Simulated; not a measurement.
# Al4Cu2Mg2, r2SCAN +U: a self-consistent calculation at fixed positions

Program: an electronic-structure code (development build), plane waves with its own PAW datasets. The cell is strained, with displaced atoms. It was generated, and needn't be a real material.

## Input

Lengths are in Å, energies in eV and positions fractional. Keys for the starting density, mixing and convergence are left out.

```yaml
crystal:
  lattice:
    - [4.022139, -0.046365, -0.028076]
    - [2.064607, -4.511318, 0.047106]
    - [0.049855, 0.09403, -7.128317]
  atoms:
    - { symbol: Al, position: [0.419717, 0.309406, 0.883381] }
    - { symbol: Al, position: [0.590627, 0.6993, 0.398427] }
    - { symbol: Al, position: [0.73079, 0.705673, 0.06309] }
    - { symbol: Al, position: [0.369697, 0.301884, 0.556982] }
    - { symbol: Cu, position: [0.840055, 0.487775, 0.755754] }
    - { symbol: Cu, position: [0.215155, 0.573634, 0.315245] }
    - { symbol: Mg, position: [0.080801, 0.872614, 0.758511] }
    - { symbol: Mg, position: [0.975101, 0.180592, 0.280395] }
kpoints:
  mp_grid: { grid: [5, 4, 3], shift: [0.0, 0.0, 0.5] }
magnetization:
  spin_polarized: false
scf:
  occupations: { method: fermi_dirac }
  lower_state_search: "off"
hamiltonian:
  pseudopotentials: { kind: paw }
  xc: r2scan
  hubbard:
    projectors: all-electron-ortho-atomic
    sites: [{ species: Cu, l: d, u_eff: 6.02 }]
basis:
  ecutwfc: 500
```

## Result

- Free energy: -19273.3489 eV per cell, -2409.1686 eV per atom (its zero depends on the PAW datasets)
- Energy extrapolated to zero smearing: -19273.3085 eV per cell
- Valence electrons: 70
- k-points at the start of the run: 31
- Spin: not polarised

Electrons near each atom are the smooth valence density's integral over a sphere (radii in Å: Al 1.40, Cu 1.40, Mg 1.40). The spheres may overlap, only waves up to 11 Å⁻¹ are summed, and the values aren't ionic charges.

| Atom | Electrons |
|---|---|
| Al 1 | 2.33 |
| Al 2 | 2.85 |
| Al 3 | 2.16 |
| Al 4 | 2.53 |
| Cu 5 | 19.03 |
| Cu 6 | 19.23 |
| Mg 7 | 9.04 |
| Mg 8 | 9.08 |

Eigenvalues of the Hubbard occupation matrices (for one spin):

- Cu 5 3d: 0.97 0.98 0.98 0.99 0.99
- Cu 6 3d: 0.97 0.98 0.98 0.99 0.99

Long-wave Fourier components of the smooth valence density, as the integral over the cell of the density times exp(-iG·r), in electrons:

| h k l | d, Å | Re | Im |
|---|---|---|---|
| 0 0 1 | 7.126 | -7.99 | 1.73 |
| 0 1 0 | 4.486 | -24.4 | 4.68 |
| 0 1 -1 | 3.844 | 7.52 | -0.20 |
| 0 1 1 | 3.751 | 2.12 | -1.59 |
| 1 1 0 | 3.702 | 6.25 | -2.24 |
| 1 0 0 | 3.637 | 23.7 | -4.35 |
| 0 0 2 | 3.563 | -39.4 | 16.9 |
| 1 1 1 | 3.288 | 15.2 | -12.2 |
| 1 1 -1 | 3.282 | -19.9 | 2.50 |
| 1 0 1 | 3.272 | -22.5 | 10.8 |
| 1 0 -1 | 3.208 | 19.1 | 2.29 |
| 0 1 -2 | 2.828 | 17.9 | 6.59 |
| 0 1 2 | 2.754 | 12.3 | -11.0 |
| 1 0 2 | 2.576 | -12.3 | 5.38 |

This state isn't known to be the ground state.
